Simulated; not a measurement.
# C4Mo7, PBE: a self-consistent calculation at fixed positions

Program: an electronic-structure code (development build), plane waves with its own PAW datasets. The cell is a crystal's, with a point defect. It was generated, and needn't be a real material.

## Input

Lengths are in Å, energies in eV and positions fractional. Keys for the starting density, mixing and convergence are left out.

```yaml
crystal:
  lattice:
    - [4.574397, -0.009706, 0.004773]
    - [-0.01235, 5.830445, 0.029056]
    - [0.005252, 0.025125, 4.989568]
  atoms:
    - { symbol: C, position: [0.992189, 0.379835, 0.259712] }
    - { symbol: C, position: [0.50712, 0.122294, 0.755541] }
    - { symbol: C, position: [0.992211, 0.627501, 0.740005] }
    - { symbol: C, position: [0.500997, 0.864565, 0.244688] }
    - { symbol: Mo, position: [0.255351, 0.124661, 0.08767] }
    - { symbol: Mo, position: [0.258459, 0.368008, 0.583998] }
    - { symbol: Mo, position: [0.74967, 0.378545, 0.908166] }
    - { symbol: Mo, position: [0.757166, 0.139226, 0.41321] }
    - { symbol: Mo, position: [0.751736, 0.884333, 0.929606] }
    - { symbol: Mo, position: [0.739154, 0.624683, 0.434551] }
    - { symbol: Mo, position: [0.248891, 0.869548, 0.588804] }
kpoints:
  mp_grid: { grid: [4, 3, 4], shift: [0.0, 0.5, 0.5] }
magnetization:
  spin_polarized: false
scf:
  occupations: { method: fermi_dirac }
  lower_state_search: "off"
hamiltonian:
  pseudopotentials: { kind: paw }
  xc: pbe
basis:
  ecutwfc: 420
```

## Result

- Free energy: -35692.9390 eV per cell, -3244.8126 eV per atom (its zero depends on the PAW datasets)
- Energy extrapolated to zero smearing: -35692.8570 eV per cell
- Valence electrons: 114
- k-points at the start of the run: 24
- Spin: not polarised

Electrons near each atom are the smooth valence density's integral over a sphere (radii in Å: C 1.06, Mo 1.40). The spheres may overlap, only waves up to 11 Å⁻¹ are summed, and the values aren't ionic charges.

| Atom | Electrons |
|---|---|
| C 1 | 4.33 |
| C 2 | 4.56 |
| C 3 | 4.41 |
| C 4 | 4.29 |
| Mo 5 | 13.27 |
| Mo 6 | 13.30 |
| Mo 7 | 13.34 |
| Mo 8 | 13.46 |
| Mo 9 | 13.37 |
| Mo 10 | 13.46 |
| Mo 11 | 13.25 |

Long-wave Fourier components of the smooth valence density, as its integral over the cell times exp(-iG·r), in electrons:

| h k l | d, Å | Re | Im |
|---|---|---|---|
| 0 1 0 | 5.830 | 7.69 | -9.11 |
| 0 0 1 | 4.989 | -9.98 | 6.23 |
| 1 0 0 | 4.574 | -0.97 | 11.1 |
| 0 1 1 | 3.810 | 4.03 | -9.46 |
| 0 1 -1 | 3.772 | 11.4 | -0.96 |
| 1 -1 0 | 3.606 | -1.27 | -6.80 |
| 1 1 0 | 3.591 | -12.2 | -7.09 |
| 1 0 1 | 3.375 | 3.63 | 7.16 |
| 1 0 -1 | 3.368 | -3.84 | 7.00 |
| 1 -1 -1 | 2.929 | -1.49 | -0.98 |
| 1 1 1 | 2.926 | -14.0 | -0.17 |
| 1 -1 1 | 2.917 | 8.88 | -6.29 |
| 0 2 0 | 2.915 | -1.35 | 7.33 |
| 1 1 -1 | 2.904 | 3.23 | -5.27 |

This state isn't known to be the ground state.
